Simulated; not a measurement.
# I2Na4Te, r2SCANh: a self-consistent calculation at fixed positions

Program: an electronic-structure code (development build), plane waves with its own PAW datasets. The cell is a known structure type with other elements put in, at an estimated volume. It was generated, and needn't be a real material.

## Input

Lengths are in Å, energies in eV and positions fractional. Keys for the starting density, mixing and convergence are left out.

```yaml
crystal:
  lattice:
    - [0.0, 4.884038, 0.0]
    - [4.884038, 0.0, 0.0]
    - [2.442019, 2.442019, -8.36458]
  atoms:
    - { symbol: I, position: [0.357, 0.357, 0.286] }
    - { symbol: I, position: [0.643, 0.643, 0.714] }
    - { symbol: Na, position: [0.155, 0.155, 0.69] }
    - { symbol: Na, position: [0.845, 0.845, 0.31] }
    - { symbol: Na, position: [0.5, 0.0, 0.0] }
    - { symbol: Na, position: [0.0, 0.5, 0.0] }
    - { symbol: Te, position: [0.0, 0.0, 0.0] }
kpoints:
  mp_grid: { grid: [3, 3, 1], shift: [0, 0, 0] }
magnetization:
  spin_polarized: false
scf:
  occupations: { method: fermi_dirac, width: 0.074 }
hamiltonian:
  pseudopotentials: { kind: paw }
  xc: r2scanh
total_charge: 1
basis:
  ecutwfc: 500
```

## Result

The hybrid ran on the mesh above. Its free energy and density were then corrected to a 4×4×2 mesh, by adding the change that an r2SCAN run showed between the two meshes.

- Free energy: -28014.5464 eV per cell, -4002.0781 eV per atom (its zero depends on the PAW datasets)
- Valence electrons: 85
- k-points at the start of the run: 4
- Spin: not polarised

Electrons near each atom are the smooth valence density's integral over a sphere (radii in Å: I 1.40, Na 1.40, Te 1.40). The spheres may overlap, only waves up to 11 Å⁻¹ are summed, and the values aren't ionic charges.

| Atom | Electrons |
|---|---|
| I 1 | 15.04 |
| I 2 | 15.04 |
| Na 3 | 8.26 |
| Na 4 | 8.26 |
| Na 5 | 8.65 |
| Na 6 | 8.65 |
| Te 7 | 14.46 |

Long-wave Fourier components of the smooth valence density, as its integral over the cell times exp(-iG·r), in electrons:

| h k l | d, Å | Re | Im |
|---|---|---|---|
| 0 0 1 | 8.365 | 18.5 | 0.00 |
| 0 1 0 | 4.688 | 4.49 | 0.00 |
| 0 1 1 | 4.688 | 4.49 | 0.00 |
| 1 0 0 | 4.688 | 4.49 | 0.00 |
| 1 0 1 | 4.688 | 4.49 | 0.00 |
| 0 0 2 | 4.182 | -6.88 | 0.00 |
| 0 1 2 | 3.674 | 18.5 | 0.00 |
| 0 1 -1 | 3.674 | 18.5 | 0.00 |
| 1 0 2 | 3.674 | 18.5 | 0.00 |
| 1 0 -1 | 3.674 | 18.5 | 0.00 |
| 1 1 1 | 3.454 | 33.2 | 0.00 |
| 1 -1 0 | 3.454 | 33.2 | 0.00 |
| 1 1 0 | 3.192 | -13.4 | 0.00 |
| 1 1 2 | 3.192 | -13.4 | 0.00 |

This state isn't known to be the ground state.
